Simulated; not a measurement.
# O3BaZr, PBE: a self-consistent calculation at fixed positions

Program: an electronic-structure code (development build), plane waves with its own PAW datasets. The cell is a known structure type with other elements put in, at an estimated volume, with no exact symmetry. It was generated, and needn't be a real material.

## Input

Lengths are in Å, energies in eV and positions fractional. Keys for the starting density, mixing and convergence are left out.

```yaml
crystal:
  lattice:
    - [4.17769363, 0.00524391, -0.01549164]
    - [0.00524391, 4.26930438, 0.01427811]
    - [-0.01549164, 0.01427811, 4.21179313]
  atoms:
    - { symbol: O, position: [0.024662, 0.522076, 0.481735] }
    - { symbol: O, position: [0.486151, 0.000549, 0.51269] }
    - { symbol: O, position: [0.487582, 0.477441, 0.988143] }
    - { symbol: Ba, position: [0.993078, 0.019706, 0.01314] }
    - { symbol: Zr, position: [0.52711, 0.51248, 0.478143] }
kpoints:
  mp_grid: { grid: [4, 4, 4], shift: [0.0, 0.0, 0.5] }
magnetization:
  spin_polarized: false
scf:
  occupations: { method: fermi_dirac }
  lower_state_search: "off"
hamiltonian:
  pseudopotentials: { kind: paw }
  xc: pbe
basis:
  ecutwfc: 420
```

## Result

- Free energy: -11844.4510 eV per cell, -2368.8902 eV per atom (its zero depends on the PAW datasets)
- Energy extrapolated to zero smearing: -11844.4510 eV per cell
- Valence electrons: 40
- k-points at the start of the run: 32
- Spin: not polarised

Electrons near each atom are the smooth valence density's integral over a sphere (radii in Å: O 0.95, Ba 1.40, Zr 1.40). The spheres may overlap, only waves up to 11 Å⁻¹ are summed, and the values aren't ionic charges.

| Atom | Electrons |
|---|---|
| O 1 | 5.72 |
| O 2 | 5.69 |
| O 3 | 5.71 |
| Ba 4 | 7.37 |
| Zr 5 | 10.38 |

Long-wave Fourier components of the smooth valence density, as its integral over the cell times exp(-iG·r), in electrons:

| h k l | d, Å | Re | Im |
|---|---|---|---|
| 0 1 0 | 4.269 | -7.64 | -0.10 |
| 0 0 1 | 4.212 | -7.62 | -1.34 |
| 1 0 0 | 4.178 | -7.62 | -0.13 |
| 0 1 1 | 3.008 | 4.79 | -1.07 |
| 1 1 0 | 2.990 | 4.60 | 0.22 |
| 0 1 -1 | 2.988 | 4.43 | -3.21 |
| 1 -1 0 | 2.982 | 4.60 | -0.60 |
| 1 0 -1 | 2.977 | 4.45 | 0.61 |
| 1 0 1 | 2.955 | 4.63 | -0.80 |
| 1 -1 -1 | 2.445 | 9.15 | 1.18 |
| 1 1 -1 | 2.438 | 9.12 | 1.37 |
| 1 1 1 | 2.437 | 8.96 | 0.61 |
| 1 -1 1 | 2.422 | 9.08 | 0.43 |
| 0 2 0 | 2.135 | 14.6 | -0.87 |

This state isn't known to be the ground state.
